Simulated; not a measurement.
# Yb2Bi4Sb4, PBE: a self-consistent calculation at fixed positions

Program: an electronic-structure code (development build), plane waves with its own PAW datasets. The cell is a known structure type with other elements put in, at an estimated volume. It was generated, and needn't be a real material.

## Input

Lengths are in Å, energies in eV and positions fractional. Keys for the starting density, mixing and convergence are left out.

```yaml
crystal:
  lattice:
    - [2.53122937, 4.38421541, 8.18993964]
    - [-2.53122937, 4.38421541, 0.0]
    - [2.53122937, 4.38421541, -8.18993964]
  atoms:
    - { symbol: Yb, position: [0.0, 0.0, 0.0] }
    - { symbol: Yb, position: [0.5, 0.0, 0.5] }
    - { symbol: Bi, position: [0.453945, 0.6666, 0.212755] }
    - { symbol: Bi, position: [0.953945, 0.6666, 0.712755] }
    - { symbol: Bi, position: [0.046055, 0.3334, 0.287245] }
    - { symbol: Bi, position: [0.546055, 0.3334, 0.787245] }
    - { symbol: Sb, position: [0.14875, 0.6666, 0.51795] }
    - { symbol: Sb, position: [0.64875, 0.6666, 0.01795] }
    - { symbol: Sb, position: [0.35125, 0.3334, 0.98205] }
    - { symbol: Sb, position: [0.85125, 0.3334, 0.48205] }
kpoints:
  mp_grid: { grid: [3, 4, 3], shift: [0.5, 0.5, 0.5] }
magnetization:
  spin_polarized: true
scf:
  occupations: { method: fermi_dirac }
hamiltonian:
  pseudopotentials: { kind: paw }
  xc: pbe
basis:
  ecutwfc: 420
```

## Result

- Free energy: -103113.3286 eV per cell, -10311.3329 eV per atom (its zero depends on the PAW datasets)
- Energy extrapolated to zero smearing: -103113.1236 eV per cell
- Valence electrons: 168
- k-points at the start of the run: 18
- Spin: collinear, with every site's spin moment under 0.01 μB

Electrons near each atom are the smooth valence density's integral over a sphere (radii in Å: Yb 1.40, Bi 1.40, Sb 1.40). The spheres may overlap, only waves up to 11 Å⁻¹ are summed, and the values aren't ionic charges.

| Atom | Electrons |
|---|---|
| Yb 1 | 21.91 |
| Yb 2 | 21.91 |
| Bi 3 | 12.84 |
| Bi 4 | 12.84 |
| Bi 5 | 12.84 |
| Bi 6 | 12.84 |
| Sb 7 | 12.97 |
| Sb 8 | 12.97 |
| Sb 9 | 12.97 |
| Sb 10 | 12.97 |

Long-wave Fourier components of the smooth valence density, as its integral over the cell times exp(-iG·r), in electrons:

| h k l | d, Å | Re | Im |
|---|---|---|---|
| 1 0 -1 | 8.190 | 10.4 | 0.00 |
| 0 1 0 | 4.384 | -5.36 | 0.00 |
| 1 0 1 | 4.384 | -5.33 | 0.00 |
| 1 1 1 | 4.384 | -5.32 | 0.00 |
| 2 0 -2 | 4.095 | -6.22 | 0.00 |
| 0 0 2 | 3.865 | 43.0 | 0.00 |
| 1 1 -1 | 3.865 | 57.7 | 0.00 |
| 1 -1 -1 | 3.865 | 43.0 | 0.00 |
| 2 0 0 | 3.865 | 57.7 | 0.00 |
| 0 1 2 | 3.865 | 57.7 | 0.00 |
| 2 1 0 | 3.865 | 43.0 | 0.00 |
| 1 0 -3 | 2.993 | 16.3 | 0.00 |
| 2 1 -2 | 2.993 | 83.1 | 0.00 |
| 2 -1 -2 | 2.993 | 16.4 | 0.00 |

This state isn't known to be the ground state.
